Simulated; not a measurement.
# Ru3LuB2, a composed functional: a self-consistent calculation at fixed positions

Program: an electronic-structure code (development build), plane waves with its own PAW datasets. The cell is strained, with displaced atoms. It was generated, and needn't be a real material.

## Input

Lengths are in Å, energies in eV and positions fractional. Keys for the starting density, mixing and convergence are left out.

```yaml
crystal:
  lattice:
    - [2.70271, 4.865367, -0.07753]
    - [-2.588716, 4.799552, -0.047054]
    - [-0.0169, -0.039885, 3.06722]
  atoms:
    - { symbol: Ru, position: [0.493655, 0.461343, 0.531427], spin: 2.0 }
    - { symbol: Ru, position: [0.482766, 0.012961, 0.526431], spin: 2.0 }
    - { symbol: Ru, position: [0.012549, 0.52294, 0.502703], spin: 2.0 }
    - { symbol: Lu, position: [0.968561, 0.011964, 0.933577] }
    - { symbol: B, position: [0.343271, 0.340946, 0.99112] }
    - { symbol: B, position: [0.664976, 0.690129, 0.984748] }
kpoints:
  mp_grid: { grid: [4, 4, 6], shift: [0.5, 0.5, 0.0] }
magnetization:
  spin_polarized: true
scf:
  occupations: { method: methfessel_paxton, width: 0.0101 }
hamiltonian:
  pseudopotentials: { kind: paw }
  xc:
    exchange: { pbe: { weight: 1.0, kappa: 0.852, mu: 0.2337 } }
    correlation: { lda: 1.0 }
basis:
  ecutwfc: 420
```

## Result

- Free energy: -32972.9155 eV per cell, -5495.4859 eV per atom (its zero depends on the PAW datasets)
- Energy extrapolated to zero smearing: -32972.9155 eV per cell
- Valence electrons: 79
- k-points at the start of the run: 48
- Spin: collinear, with every site's spin moment under 0.01 μB

Electrons near each atom are the smooth valence density's integral over a sphere (radii in Å: Ru 1.40, Lu 1.40, B 1.15). The spheres may overlap, only waves up to 11 Å⁻¹ are summed, and the values aren't ionic charges.

| Atom | Electrons |
|---|---|
| Ru 1 | 15.75 |
| Ru 2 | 15.73 |
| Ru 3 | 15.60 |
| Lu 4 | 23.03 |
| B 5 | 3.57 |
| B 6 | 3.03 |

Long-wave Fourier components of the smooth valence density, as its integral over the cell times exp(-iG·r), in electrons:

| h k l | d, Å | Re | Im |
|---|---|---|---|
| 1 1 0 | 4.830 | 5.47 | 9.09 |
| 1 0 0 | 4.688 | 5.36 | 1.25 |
| 0 1 0 | 4.594 | 6.47 | -3.66 |
| 0 0 1 | 3.066 | -10.5 | 11.1 |
| 2 1 0 | 2.780 | 9.67 | 5.78 |
| 1 2 0 | 2.722 | 10.2 | -6.96 |
| 1 -1 0 | 2.645 | 8.84 | 0.55 |
| 1 1 -1 | 2.619 | 23.0 | -8.37 |
| 1 0 -1 | 2.592 | 22.0 | 1.46 |
| 1 1 1 | 2.559 | 20.1 | 4.21 |
| 0 1 -1 | 2.554 | 20.1 | -5.43 |
| 0 1 1 | 2.547 | 21.9 | 6.27 |
| 1 0 1 | 2.541 | 19.5 | 7.81 |
| 2 2 0 | 2.415 | 34.5 | 5.14 |

This state isn't known to be the ground state.
